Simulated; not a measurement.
# Na4H4O4, a composed functional: a self-consistent calculation at fixed positions

Program: an electronic-structure code (development build), plane waves with its own PAW datasets. The cell is a known structure type with other elements put in, then strained and with its atoms displaced. It was generated, and needn't be a real material.

## Input

Lengths are in Å, energies in eV and positions fractional. Keys for the starting density, mixing and convergence are left out.

```yaml
crystal:
  lattice:
    - [5.349724, 0.046829, -0.063249]
    - [0.031272, 3.411007, 0.080351]
    - [-2.512379, 0.126253, 6.259682]
  atoms:
    - { symbol: Na, position: [0.767838, 0.269762, 0.072011] }
    - { symbol: Na, position: [0.721436, 0.76109, 0.439874] }
    - { symbol: Na, position: [0.23889, 0.733679, 0.953045] }
    - { symbol: Na, position: [0.269604, 0.23126, 0.567838] }
    - { symbol: H, position: [0.298302, 0.133161, 0.24401] }
    - { symbol: H, position: [0.177311, 0.635766, 0.256501] }
    - { symbol: H, position: [0.711353, 0.875554, 0.766799] }
    - { symbol: H, position: [0.799551, 0.344332, 0.733656] }
    - { symbol: O, position: [0.457471, 0.277069, 0.204627] }
    - { symbol: O, position: [0.061865, 0.775724, 0.276255] }
    - { symbol: O, position: [0.588489, 0.734107, 0.800755] }
    - { symbol: O, position: [0.953821, 0.222967, 0.712773] }
kpoints:
  mp_grid: { grid: [4, 5, 3], shift: [0.5, 0.0, 0.5] }
magnetization:
  spin_polarized: false
scf:
  occupations: { method: fermi_dirac, width: 0.0163 }
  lower_state_search: "off"
hamiltonian:
  pseudopotentials: { kind: paw }
  xc:
    exchange: { pbe: { weight: 1.0, kappa: 0.557, mu: 0.2721 } }
    correlation: pbe
basis:
  ecutwfc: 420
```

## Result

- Free energy: -8305.1041 eV per cell, -692.0920 eV per atom (its zero depends on the PAW datasets)
- Energy extrapolated to zero smearing: -8305.1041 eV per cell
- Valence electrons: 64
- k-points at the start of the run: 30
- Spin: not polarised

Electrons near each atom are the smooth valence density's integral over a sphere (radii in Å: Na 1.40, H 0.66, O 0.95). The spheres may overlap, only waves up to 11 Å⁻¹ are summed, and the values aren't ionic charges.

| Atom | Electrons |
|---|---|
| Na 1 | 8.53 |
| Na 2 | 8.42 |
| Na 3 | 8.46 |
| Na 4 | 8.40 |
| H 5 | 0.81 |
| H 6 | 1.54 |
| H 7 | 1.24 |
| H 8 | 1.06 |
| O 9 | 5.74 |
| O 10 | 5.97 |
| O 11 | 5.88 |
| O 12 | 5.83 |

Long-wave Fourier components of the smooth valence density, as its integral over the cell times exp(-iG·r), in electrons:

| h k l | d, Å | Re | Im |
|---|---|---|---|
| 0 0 1 | 6.224 | 1.31 | -0.96 |
| 1 0 0 | 4.939 | -0.38 | 0.94 |
| 1 0 -1 | 4.890 | -2.76 | -0.71 |
| 0 1 0 | 3.408 | 0.14 | 0.10 |
| 1 0 1 | 3.300 | -0.02 | 0.46 |
| 1 0 -2 | 3.257 | -0.25 | -0.38 |
| 0 0 2 | 3.112 | 0.74 | -2.33 |
| 0 1 1 | 3.051 | -2.43 | 1.49 |
| 0 1 -1 | 2.931 | -3.68 | 0.04 |
| 1 1 0 | 2.851 | 1.26 | -0.73 |
| 1 -1 -1 | 2.800 | -6.81 | -2.72 |
| 1 1 -1 | 2.792 | 7.42 | 3.54 |
| 1 -1 0 | 2.761 | 2.09 | -0.24 |
| 2 0 -1 | 2.675 | 0.11 | 1.25 |

This state isn't known to be the ground state.
